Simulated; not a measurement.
# NaBr6YK2, a composed functional: a self-consistent calculation at fixed positions

Program: an electronic-structure code (development build), plane waves with its own PAW datasets. The cell is a known structure type with other elements put in, at an estimated volume, with no exact symmetry. It was generated, and needn't be a real material.

## Input

Lengths are in Å, energies in eV and positions fractional. Keys for the starting density, mixing and convergence are left out.

```yaml
crystal:
  lattice:
    - [0.32788606, 5.0957898, 5.78041473]
    - [5.87863649, 0.01829023, 6.09001056]
    - [5.90310321, 5.42985136, -0.0061765]
  atoms:
    - { symbol: Na, position: [0.511548, 0.508662, 0.479613] }
    - { symbol: Br, position: [0.759443, 0.260151, 0.242429] }
    - { symbol: Br, position: [0.247462, 0.759605, 0.246644] }
    - { symbol: Br, position: [0.25169, 0.738279, 0.766624] }
    - { symbol: Br, position: [0.758465, 0.249621, 0.751821] }
    - { symbol: Br, position: [0.256437, 0.245885, 0.751335] }
    - { symbol: Br, position: [0.761613, 0.758506, 0.250691] }
    - { symbol: "Y", position: [0.972007, 0.00853, 0.004476] }
    - { symbol: K, position: [0.259514, 0.261735, 0.239859] }
    - { symbol: K, position: [0.742038, 0.765841, 0.755008] }
kpoints:
  mp_grid: { grid: [3, 3, 3], shift: [0.5, 0.0, 0.0] }
magnetization:
  spin_polarized: false
scf:
  occupations: { method: fermi_dirac }
  lower_state_search: "off"
hamiltonian:
  pseudopotentials: { kind: paw }
  xc: { exchange: { slater: 0.4, rpbe: 0.6 }, correlation: pbe }
basis:
  ecutwfc: 420
```

## Result

- Free energy: -24728.7681 eV per cell, -2472.8768 eV per atom (its zero depends on the PAW datasets)
- Energy extrapolated to zero smearing: -24728.7681 eV per cell
- Valence electrons: 80
- k-points at the start of the run: 14
- Spin: not polarised

Electrons near each atom are the smooth valence density's integral over a sphere (radii in Å: Na 1.40, Br 1.40, Y 1.40, K 1.40). The spheres may overlap, only waves up to 11 Å⁻¹ are summed, and the values aren't ionic charges.

| Atom | Electrons |
|---|---|
| Na 1 | 8.33 |
| Br 2 | 6.10 |
| Br 3 | 6.14 |
| Br 4 | 6.08 |
| Br 5 | 6.20 |
| Br 6 | 6.06 |
| Br 7 | 6.10 |
| Y 8 | 8.88 |
| K 9 | 7.76 |
| K 10 | 7.76 |

Long-wave Fourier components of the smooth valence density, as its integral over the cell times exp(-iG·r), in electrons:

| h k l | d, Å | Re | Im |
|---|---|---|---|
| 0 0 1 | 6.646 | 2.72 | -1.28 |
| 1 1 1 | 6.604 | 1.32 | 0.66 |
| 0 1 0 | 6.559 | 0.99 | -0.04 |
| 1 0 0 | 6.112 | 0.56 | 1.92 |
| 1 1 0 | 5.924 | 13.2 | 1.31 |
| 0 1 1 | 5.712 | 13.1 | 0.70 |
| 1 0 1 | 5.239 | 12.4 | 0.28 |
| 1 2 1 | 4.229 | 17.8 | -1.48 |
| 0 1 -1 | 4.045 | 17.4 | -2.15 |
| 1 0 -1 | 4.003 | 17.4 | -0.03 |
| 1 1 2 | 3.995 | 17.6 | 1.07 |
| 2 1 1 | 3.814 | 17.3 | 1.16 |
| 1 -1 0 | 3.739 | 17.2 | 2.22 |
| 1 2 0 | 3.611 | -2.17 | 1.74 |

This state isn't known to be the ground state.
